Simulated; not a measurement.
# Ca2Cd2In2, a composed functional: a self-consistent calculation at fixed positions

Program: an electronic-structure code (development build), plane waves with its own PAW datasets. The cell is a known structure type with other elements put in, then strained and with its atoms displaced. It was generated, and needn't be a real material.

## Input

Lengths are in Å, energies in eV and positions fractional. Keys for the starting density, mixing and convergence are left out.

```yaml
crystal:
  lattice:
    - [4.84695, -0.018418, -0.011019]
    - [-2.439426, 4.206408, 0.01883]
    - [-0.018056, 0.025205, 7.901732]
  atoms:
    - { symbol: Ca, position: [0.010899, 0.997054, 0.247266] }
    - { symbol: Ca, position: [0.980703, 0.999919, 0.756182] }
    - { symbol: Cd, position: [0.324431, 0.632106, 0.048684] }
    - { symbol: Cd, position: [0.673029, 0.326721, 0.552448] }
    - { symbol: In, position: [0.325067, 0.660021, 0.469068] }
    - { symbol: In, position: [0.656458, 0.328629, 0.964012] }
kpoints:
  mp_grid: { grid: [4, 4, 3], shift: [0.5, 0.0, 0.5] }
magnetization:
  spin_polarized: false
scf:
  occupations: { method: fermi_dirac }
  lower_state_search: "off"
hamiltonian:
  pseudopotentials: { kind: paw }
  xc: { exchange: rpw86, correlation: pbe }
basis:
  ecutwfc: 420
```

## Result

- Free energy: -31568.8969 eV per cell, -5261.4828 eV per atom (its zero depends on the PAW datasets)
- Energy extrapolated to zero smearing: -31568.8300 eV per cell
- Valence electrons: 86
- k-points at the start of the run: 24
- Spin: not polarised

Electrons near each atom are the smooth valence density's integral over a sphere (radii in Å: Ca 1.40, Cd 1.40, In 1.40). The spheres may overlap, only waves up to 11 Å⁻¹ are summed, and the values aren't ionic charges.

| Atom | Electrons |
|---|---|
| Ca 1 | 8.42 |
| Ca 2 | 8.43 |
| Cd 3 | 18.84 |
| Cd 4 | 18.83 |
| In 5 | 11.53 |
| In 6 | 11.55 |

Long-wave Fourier components of the smooth valence density, as its integral over the cell times exp(-iG·r), in electrons:

| h k l | d, Å | Re | Im |
|---|---|---|---|
| 0 0 1 | 7.902 | 0.56 | 0.79 |
| 1 -1 0 | 4.211 | -10.3 | 1.85 |
| 0 1 0 | 4.197 | -14.0 | -2.61 |
| 1 0 0 | 4.184 | -10.4 | -0.31 |
| 0 0 2 | 3.951 | 28.7 | -10.8 |
| 1 -1 -1 | 3.727 | -6.49 | 11.5 |
| 0 1 1 | 3.716 | 8.93 | 9.24 |
| 1 -1 1 | 3.705 | 14.0 | 8.98 |
| 1 0 -1 | 3.699 | 12.6 | -10.1 |
| 0 1 -1 | 3.697 | -13.3 | 7.65 |
| 1 0 1 | 3.696 | -13.2 | -11.3 |
| 1 -1 -2 | 2.892 | -27.7 | -3.19 |
| 0 1 2 | 2.886 | -30.6 | 4.58 |
| 1 0 -2 | 2.873 | -27.1 | -5.54 |

This state isn't known to be the ground state.
